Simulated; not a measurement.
# S16Rh4Li4Na4, a composed functional: a self-consistent calculation at fixed positions

Program: an electronic-structure code (development build), plane waves with its own PAW datasets. The cell is a slab in vacuum. It was generated, and needn't be a real material.

## Input

Lengths are in Å, energies in eV and positions fractional. Keys for the starting density, mixing and convergence are left out.

```yaml
crystal:
  lattice:
    - [7.756311, 0.0, 0.0]
    - [3.241098, -6.260322, 0.0]
    - [0.0, 0.0, 27.91641918]
  atoms:
    - { symbol: S, position: [0.584058, 0.252553, 0.47644928] }
    - { symbol: S, position: [0.121368, 0.983452, 0.69551969] }
    - { symbol: S, position: [0.156518, 0.969781, 0.30448031] }
    - { symbol: S, position: [0.691779, 0.687822, 0.52062578] }
    - { symbol: S, position: [0.43606, 0.628035, 0.41355505] }
    - { symbol: S, position: [0.961136, 0.365539, 0.62777976] }
    - { symbol: S, position: [0.319363, 0.189481, 0.37031263] }
    - { symbol: S, position: [0.855064, 0.91641, 0.58572643] }
    - { symbol: S, position: [0.104626, 0.490831, 0.45792608] }
    - { symbol: S, position: [0.636328, 0.232433, 0.67548144] }
    - { symbol: S, position: [0.007991, 0.03906, 0.41537766] }
    - { symbol: S, position: [0.545535, 0.775101, 0.63211197] }
    - { symbol: S, position: [0.731343, 0.983084, 0.30829729] }
    - { symbol: S, position: [0.271571, 0.707514, 0.52287951] }
    - { symbol: S, position: [0.848162, 0.422046, 0.35144594] }
    - { symbol: S, position: [0.369228, 0.158721, 0.56829942] }
    - { symbol: Rh, position: [0.71456, 0.33363, 0.41417719] }
    - { symbol: Rh, position: [0.254386, 0.066762, 0.63026132] }
    - { symbol: Rh, position: [0.447488, 0.969598, 0.307577] }
    - { symbol: Rh, position: [0.988896, 0.710525, 0.52171672] }
    - { symbol: Li, position: [0.345663, 0.523217, 0.46827205] }
    - { symbol: Li, position: [0.883731, 0.258009, 0.68387861] }
    - { symbol: Li, position: [0.077344, 0.153125, 0.35941638] }
    - { symbol: Li, position: [0.612764, 0.891391, 0.5766265] }
    - { symbol: Na, position: [0.354822, 0.005596, 0.4681038] }
    - { symbol: Na, position: [0.876325, 0.760506, 0.68387599] }
    - { symbol: Na, position: [0.083066, 0.648652, 0.35907288] }
    - { symbol: Na, position: [0.601037, 0.399489, 0.57421942] }
kpoints:
  mp_grid: { grid: [3, 3, 1], shift: [0.5, 0.0, 0.0] }
magnetization:
  spin_polarized: false
scf:
  occupations: { method: fermi_dirac }
  lower_state_search: "off"
hamiltonian:
  pseudopotentials: { kind: paw }
  xc: { exchange: { b88: 0.49, pbe: 0.51 }, correlation: pbe }
efield:
  axis: 3
  dipole_correction: true
basis:
  ecutwfc: 420
```

## Result

- Free energy: -46868.2817 eV per cell, -1673.8672 eV per atom (its zero depends on the PAW datasets)
- Energy extrapolated to zero smearing: -46867.7046 eV per cell
- Valence electrons: 212
- k-points at the start of the run: 5
- Spin: not polarised

Electrons near each atom are the smooth valence density's integral over a sphere (radii in Å: S 1.32, Rh 1.40, Li 1.40, Na 1.40). The spheres may overlap, only waves up to 11 Å⁻¹ are summed, and the values aren't ionic charges.

| Atom | Electrons |
|---|---|
| S 1 | 5.32 |
| S 2 | 5.26 |
| S 3 | 5.27 |
| S 4 | 5.21 |
| S 5 | 5.33 |
| S 6 | 5.29 |
| S 7 | 5.25 |
| S 8 | 5.27 |
| S 9 | 5.27 |
| S 10 | 5.04 |
| S 11 | 5.28 |
| S 12 | 5.30 |
| S 13 | 5.11 |
| S 14 | 5.37 |
| S 15 | 5.25 |
| S 16 | 5.34 |
| Rh 17 | 16.51 |
| Rh 18 | 16.46 |
| Rh 19 | 16.22 |
| Rh 20 | 16.43 |
| Li 21 | 5.05 |
| Li 22 | 4.23 |
| Li 23 | 5.11 |
| Li 24 | 4.93 |
| Na 25 | 8.24 |
| Na 26 | 8.18 |
| Na 27 | 8.21 |
| Na 28 | 8.24 |

Long-wave Fourier components of the smooth valence density, as its integral over the cell times exp(-iG·r), in electrons:

| h k l | d, Å | Re | Im |
|---|---|---|---|
| 0 0 1 | 27.916 | -152 | -7.19 |
| 0 0 2 | 13.958 | 32.0 | 3.58 |
| 0 0 3 | 9.306 | 40.2 | 5.06 |
| 0 0 4 | 6.979 | -27.8 | -5.36 |
| 1 0 0 | 6.888 | -0.41 | -3.64 |
| 1 0 1 | 6.687 | -4.57 | 12.6 |
| 1 0 -1 | 6.687 | 5.24 | -9.04 |
| 1 1 0 | 6.291 | -7.26 | -10.9 |
| 0 1 0 | 6.260 | 25.9 | 1.00 |
| 1 0 2 | 6.177 | 0.58 | -2.73 |
| 1 0 -2 | 6.177 | -2.30 | 5.88 |
| 1 1 1 | 6.137 | -0.33 | 1.79 |
| 1 1 -1 | 6.137 | 2.00 | 2.42 |
| 0 1 1 | 6.109 | -8.29 | -2.03 |

This state isn't known to be the ground state.
